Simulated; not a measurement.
# Cl8Pa2, a composed functional: a self-consistent calculation at fixed positions

Program: an electronic-structure code (development build), plane waves with its own PAW datasets. The cell is strained, with displaced atoms. It was generated, and needn't be a real material.

## Input

Lengths are in Å, energies in eV and positions fractional. Keys for the starting density, mixing and convergence are left out.

```yaml
crystal:
  lattice:
    - [-4.304559, 4.260872, 3.827845]
    - [4.078363, -4.194721, 3.500484]
    - [4.227617, 4.117778, -3.753771]
  atoms:
    - { symbol: Cl, position: [0.399786, 0.82763, 0.568175] }
    - { symbol: Cl, position: [0.779459, 0.732952, 0.421239] }
    - { symbol: Cl, position: [0.765379, 0.818751, 0.945319] }
    - { symbol: Cl, position: [0.76804, 0.338484, 0.025486] }
    - { symbol: Cl, position: [0.649068, 0.226034, 0.479521] }
    - { symbol: Cl, position: [0.235144, 0.678268, 0.989707] }
    - { symbol: Cl, position: [0.242804, 0.189673, 0.064141] }
    - { symbol: Cl, position: [0.206157, 0.274022, 0.563822] }
    - { symbol: Pa, position: [0.1651, 0.899502, 0.271871] }
    - { symbol: Pa, position: [0.877015, 0.132861, 0.76501] }
kpoints:
  mp_grid: { grid: [3, 4, 3], shift: [0.0, 0.5, 0.5] }
magnetization:
  spin_polarized: false
scf:
  occupations: { method: fermi_dirac }
  lower_state_search: "off"
hamiltonian:
  pseudopotentials: { kind: paw }
  xc: { exchange: b88, correlation: pbe }
basis:
  ecutwfc: 420
```

## Result

- Free energy: -36082.5391 eV per cell, -3608.2539 eV per atom (its zero depends on the PAW datasets)
- Energy extrapolated to zero smearing: -36082.2615 eV per cell
- Valence electrons: 82
- k-points at the start of the run: 18
- Spin: not polarised

Electrons near each atom are the smooth valence density's integral over a sphere (radii in Å: Cl 1.28, Pa 1.40). The spheres may overlap, only waves up to 11 Å⁻¹ are summed, and the values aren't ionic charges.

| Atom | Electrons |
|---|---|
| Cl 1 | 6.36 |
| Cl 2 | 6.24 |
| Cl 3 | 6.29 |
| Cl 4 | 6.30 |
| Cl 5 | 6.33 |
| Cl 6 | 6.33 |
| Cl 7 | 6.33 |
| Cl 8 | 6.26 |
| Pa 9 | 9.78 |
| Pa 10 | 9.77 |

Long-wave Fourier components of the smooth valence density, as its integral over the cell times exp(-iG·r), in electrons:

| h k l | d, Å | Re | Im |
|---|---|---|---|
| 1 -1 0 | 5.946 | -0.40 | 0.17 |
| 0 0 1 | 5.842 | 0.42 | 0.34 |
| 1 0 -1 | 5.661 | 17.6 | -0.21 |
| 1 0 0 | 5.558 | 7.80 | -0.07 |
| 0 1 -1 | 5.465 | -12.8 | 0.13 |
| 0 1 0 | 5.328 | 14.3 | -1.73 |
| 1 -1 1 | 4.188 | -18.9 | -0.11 |
| 1 -1 -1 | 4.147 | 18.2 | 2.19 |
| 1 1 -1 | 3.659 | 5.65 | 0.63 |
| 2 -1 -1 | 3.420 | -3.25 | -0.61 |
| 2 -1 0 | 3.408 | 3.11 | 1.11 |
| 1 0 -2 | 3.359 | 3.23 | -1.24 |
| 0 1 -2 | 3.327 | 0.88 | -1.79 |
| 1 0 1 | 3.294 | -0.89 | 0.29 |

This state isn't known to be the ground state.
